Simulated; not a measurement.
# Mn3PdN, PBE: a self-consistent calculation at fixed positions

Program: an electronic-structure code (development build), plane waves with its own PAW datasets. The cell is a crystal's, with a point defect. It was generated, and needn't be a real material.

## Input

Lengths are in Å, energies in eV and positions fractional. Keys for the starting density, mixing and convergence are left out.

```yaml
crystal:
  lattice:
    - [4.142223, 0.068548, -0.067092]
    - [0.068548, 3.778526, -0.020615]
    - [-0.067092, -0.020615, 3.951393]
  atoms:
    - { symbol: Mn, position: [0.000397, 0.010661, 0.996072] }
    - { symbol: Pd, position: [0.005514, 0.499045, 0.505929] }
    - { symbol: Mn, position: [0.51199, 0.992521, 0.50766] }
    - { symbol: Mn, position: [0.491763, 0.491359, 0.000643] }
    - { symbol: "N", position: [0.495151, 0.49892, 0.497367] }
kpoints:
  mp_grid: { grid: [4, 5, 5], shift: [0.5, 0.0, 0.5] }
magnetization:
  spin_polarized: false
scf:
  occupations: { method: fermi_dirac }
  lower_state_search: "off"
hamiltonian:
  pseudopotentials: { kind: paw }
  xc: pbe
basis:
  ecutwfc: 420
```

## Result

- Free energy: -19051.3500 eV per cell, -3810.2700 eV per atom (its zero depends on the PAW datasets)
- Energy extrapolated to zero smearing: -19051.1568 eV per cell
- Valence electrons: 68
- k-points at the start of the run: 50
- Spin: not polarised

Electrons near each atom are the smooth valence density's integral over a sphere (radii in Å: Mn 1.40, Pd 1.40, N 1.02). The spheres may overlap, only waves up to 11 Å⁻¹ are summed, and the values aren't ionic charges.

| Atom | Electrons |
|---|---|
| Mn 1 | 14.28 |
| Pd 2 | 17.57 |
| Mn 3 | 15.10 |
| Mn 4 | 14.83 |
| N 5 | 5.14 |

Long-wave Fourier components of the smooth valence density, as its integral over the cell times exp(-iG·r), in electrons:

| h k l | d, Å | Re | Im |
|---|---|---|---|
| 1 0 0 | 4.139 | -2.00 | -0.35 |
| 0 0 1 | 3.950 | -5.69 | 1.28 |
| 0 1 0 | 3.777 | -5.53 | -0.98 |
| 1 0 -1 | 2.905 | 2.04 | -1.12 |
| 1 1 0 | 2.839 | 1.94 | 1.09 |
| 1 0 1 | 2.812 | 1.98 | -0.54 |
| 0 1 -1 | 2.743 | 3.99 | -1.99 |
| 1 -1 0 | 2.743 | 2.08 | 2.33 |
| 0 1 1 | 2.716 | 3.92 | -1.16 |
| 1 1 -1 | 2.339 | 32.3 | 0.34 |
| 1 1 1 | 2.273 | 31.4 | -0.88 |
| 1 -1 -1 | 2.269 | 31.4 | -0.33 |
| 1 -1 1 | 2.238 | 30.9 | -1.50 |
| 2 0 0 | 2.069 | 33.1 | -0.81 |

This state isn't known to be the ground state.
